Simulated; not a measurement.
# Sb2Cl6, PBE: a self-consistent calculation at fixed positions

Program: an electronic-structure code (development build), plane waves with its own PAW datasets. The cell is a known structure type with other elements put in, then strained and with its atoms displaced. It was generated, and needn't be a real material.

## Input

Lengths are in Å, energies in eV and positions fractional. Keys for the starting density, mixing and convergence are left out.

```yaml
crystal:
  lattice:
    - [5.022131, -0.032697, 0.005136]
    - [0.77714, 5.165106, -0.006604]
    - [1.557314, 2.180361, 7.258977]
  atoms:
    - { symbol: Sb, position: [0.157632, 0.51136, 0.203443] }
    - { symbol: Sb, position: [0.810531, 0.509644, 0.829717] }
    - { symbol: Cl, position: [0.872391, 0.181655, 0.155735] }
    - { symbol: Cl, position: [0.135874, 0.774764, 0.8589] }
    - { symbol: Cl, position: [0.226117, 0.187103, 0.451694] }
    - { symbol: Cl, position: [0.76591, 0.804509, 0.53924] }
    - { symbol: Cl, position: [0.463036, 0.766466, 0.205239] }
    - { symbol: Cl, position: [0.552992, 0.245861, 0.784907] }
kpoints:
  mp_grid: { grid: [4, 4, 3], shift: [0.0, 0.0, 0.5] }
magnetization:
  spin_polarized: false
scf:
  occupations: { method: fermi_dirac }
  lower_state_search: "off"
hamiltonian:
  pseudopotentials: { kind: paw }
  xc: pbe
basis:
  ecutwfc: 420
```

## Result

- Free energy: -19447.1023 eV per cell, -2430.8878 eV per atom (its zero depends on the PAW datasets)
- Energy extrapolated to zero smearing: -19447.0552 eV per cell
- Valence electrons: 72
- k-points at the start of the run: 26
- Spin: not polarised

Electrons near each atom are the smooth valence density's integral over a sphere (radii in Å: Sb 1.40, Cl 1.28). The spheres may overlap, only waves up to 11 Å⁻¹ are summed, and the values aren't ionic charges.

| Atom | Electrons |
|---|---|
| Sb 1 | 13.35 |
| Sb 2 | 13.30 |
| Cl 3 | 6.27 |
| Cl 4 | 6.33 |
| Cl 5 | 6.34 |
| Cl 6 | 6.26 |
| Cl 7 | 6.36 |
| Cl 8 | 6.37 |

Long-wave Fourier components of the smooth valence density, as the integral over the cell of the density times exp(-iG·r), in electrons:

| h k l | d, Å | Re | Im |
|---|---|---|---|
| 0 0 1 | 7.261 | 8.66 | -1.67 |
| 0 1 0 | 4.952 | -15.8 | 2.12 |
| 1 0 0 | 4.902 | 9.11 | 1.56 |
| 0 1 1 | 4.781 | -11.0 | 0.51 |
| 1 0 1 | 4.418 | -13.3 | -0.87 |
| 1 1 1 | 3.810 | 13.2 | 0.15 |
| 1 0 -1 | 3.781 | 20.2 | 4.25 |
| 1 1 0 | 3.645 | -7.05 | -0.04 |
| 0 1 -1 | 3.633 | -8.76 | 1.77 |
| 0 0 2 | 3.630 | -16.4 | 3.10 |
| 0 1 2 | 3.437 | 15.1 | -3.50 |
| 1 -1 0 | 3.342 | -7.80 | -0.87 |
| 1 0 2 | 3.181 | -3.43 | 1.85 |
| 1 1 2 | 3.155 | 3.25 | -3.42 |

This state isn't known to be the ground state.
